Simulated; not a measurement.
# Ba2CaOsO6, r2SCAN: a self-consistent calculation at fixed positions

Program: an electronic-structure code (development build), plane waves with its own PAW datasets. The cell is a slab in vacuum. It was generated, and needn't be a real material.

## Input

Lengths are in Å, energies in eV and positions fractional. Keys for the starting density, mixing and convergence are left out.

```yaml
crystal:
  lattice:
    - [6.08498, 0.0, 0.0]
    - [3.035074, 5.062424, 0.0]
    - [0.0, 0.0, 12.138519]
  atoms:
    - { symbol: Ba, position: [0.733745, 0.690982, 0.046824] }
    - { symbol: Ba, position: [0.053426, 0.0092, 0.244881] }
    - { symbol: Ca, position: [0.359904, 0.382864, 0.150441] }
    - { symbol: Os, position: [0.676226, 0.69858, 0.354162] }
    - { symbol: O, position: [0.720952, 0.204239, 0.040329] }
    - { symbol: O, position: [0.186345, 0.196561, 0.035749] }
    - { symbol: O, position: [0.997106, 0.554908, 0.260215] }
    - { symbol: O, position: [0.557272, 0.535915, 0.256551] }
    - { symbol: O, position: [0.554172, 0.98329, 0.251508] }
    - { symbol: O, position: [0.196951, 0.722201, 0.043054] }
kpoints:
  mp_grid: { grid: [4, 4, 1], shift: [0.0, 0.5, 0.0] }
magnetization:
  spin_polarized: false
scf:
  occupations: { method: fermi_dirac }
  lower_state_search: "off"
hamiltonian:
  pseudopotentials: { kind: paw }
  xc: r2scan
basis:
  ecutwfc: 500
```

## Result

- Free energy: -28554.5536 eV per cell, -2855.4554 eV per atom (its zero depends on the PAW datasets)
- Energy extrapolated to zero smearing: -28554.3031 eV per cell
- Valence electrons: 82
- k-points at the start of the run: 8
- Spin: not polarised

Electrons near each atom are the smooth valence density's integral over a sphere (radii in Å: Ba 1.40, Ca 1.40, Os 1.40, O 0.95). The spheres may overlap, only waves up to 11 Å⁻¹ are summed, and the values aren't ionic charges.

| Atom | Electrons |
|---|---|
| Ba 1 | 7.30 |
| Ba 2 | 7.32 |
| Ca 3 | 8.77 |
| Os 4 | 14.97 |
| O 5 | 5.38 |
| O 6 | 5.38 |
| O 7 | 5.59 |
| O 8 | 5.66 |
| O 9 | 5.63 |
| O 10 | 5.42 |

Long-wave Fourier components of the smooth valence density, as its integral over the cell times exp(-iG·r), in electrons:

| h k l | d, Å | Re | Im |
|---|---|---|---|
| 0 0 1 | 12.139 | 22.2 | -53.8 |
| 0 0 2 | 6.069 | -9.28 | -6.31 |
| 1 0 0 | 5.219 | -7.12 | 8.58 |
| 1 1 0 | 5.212 | -9.53 | -5.14 |
| 0 1 0 | 5.062 | -8.38 | 10.9 |
| 1 0 1 | 4.795 | 9.57 | -2.43 |
| 1 0 -1 | 4.795 | -3.45 | -16.0 |
| 1 1 1 | 4.789 | 2.47 | 16.0 |
| 1 1 -1 | 4.789 | 9.31 | 0.77 |
| 0 1 1 | 4.672 | 9.23 | -3.04 |
| 0 1 -1 | 4.672 | -8.86 | -16.6 |
| 0 0 3 | 4.046 | 20.0 | -0.16 |
| 1 0 2 | 3.957 | -9.73 | -4.51 |
| 1 0 -2 | 3.957 | 18.3 | -0.83 |

This state isn't known to be the ground state.
